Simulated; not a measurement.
# HgNa, r2SCAN: a self-consistent calculation at fixed positions

Program: an electronic-structure code (development build), plane waves with its own PAW datasets. The cell is a known structure type with other elements put in, at an estimated volume. It was generated, and needn't be a real material.

## Input

Lengths are in Å, energies in eV and positions fractional. Keys for the starting density, mixing and convergence are left out.

```yaml
crystal:
  lattice:
    - [3.590519, 0.0, 0.0]
    - [0.0, 3.590519, 0.0]
    - [0.0, 0.0, 3.590519]
  atoms:
    - { symbol: Hg, position: [0.0, 0.0, 0.0] }
    - { symbol: Na, position: [0.5, 0.5, 0.5] }
kpoints:
  mp_grid: { grid: [5, 5, 5], shift: [0.5, 0.5, 0.5] }
magnetization:
  spin_polarized: false
scf:
  occupations: { method: gaussian, width: 0.1878 }
  lower_state_search: "off"
hamiltonian:
  pseudopotentials: { kind: paw }
  xc: r2scan
basis:
  ecutwfc: 500
```

## Result

- Free energy: -15316.9556 eV per cell, -7658.4778 eV per atom (its zero depends on the PAW datasets)
- Energy extrapolated to zero smearing: -15316.9504 eV per cell
- Valence electrons: 29
- k-points at the start of the run: 10
- Spin: not polarised

Electrons near each atom are the smooth valence density's integral over a sphere (radii in Å: Hg 1.40, Na 1.40). The spheres may overlap, only waves up to 11 Å⁻¹ are summed, and the values aren't ionic charges.

| Atom | Electrons |
|---|---|
| Hg 1 | 18.57 |
| Na 2 | 8.33 |

Long-wave Fourier components of the smooth valence density, as the integral over the cell of the density times exp(-iG·r), in electrons:

| h k l | d, Å | Re | Im |
|---|---|---|---|
| 0 0 1 | 3.591 | 7.17 | 0.00 |
| 0 1 0 | 3.591 | 7.17 | 0.00 |
| 1 0 0 | 3.591 | 7.17 | 0.00 |
| 0 1 1 | 2.539 | 16.8 | 0.00 |
| 0 1 -1 | 2.539 | 16.8 | 0.00 |
| 1 0 1 | 2.539 | 16.8 | 0.00 |
| 1 0 -1 | 2.539 | 16.8 | 0.00 |
| 1 1 0 | 2.539 | 16.8 | 0.00 |
| 1 -1 0 | 2.539 | 16.8 | 0.00 |
| 1 1 1 | 2.073 | 2.69 | 0.00 |
| 1 1 -1 | 2.073 | 2.69 | 0.00 |
| 1 -1 1 | 2.073 | 2.69 | 0.00 |
| 1 -1 -1 | 2.073 | 2.69 | 0.00 |
| 0 0 2 | 1.795 | 11.3 | 0.00 |

This state isn't known to be the ground state.
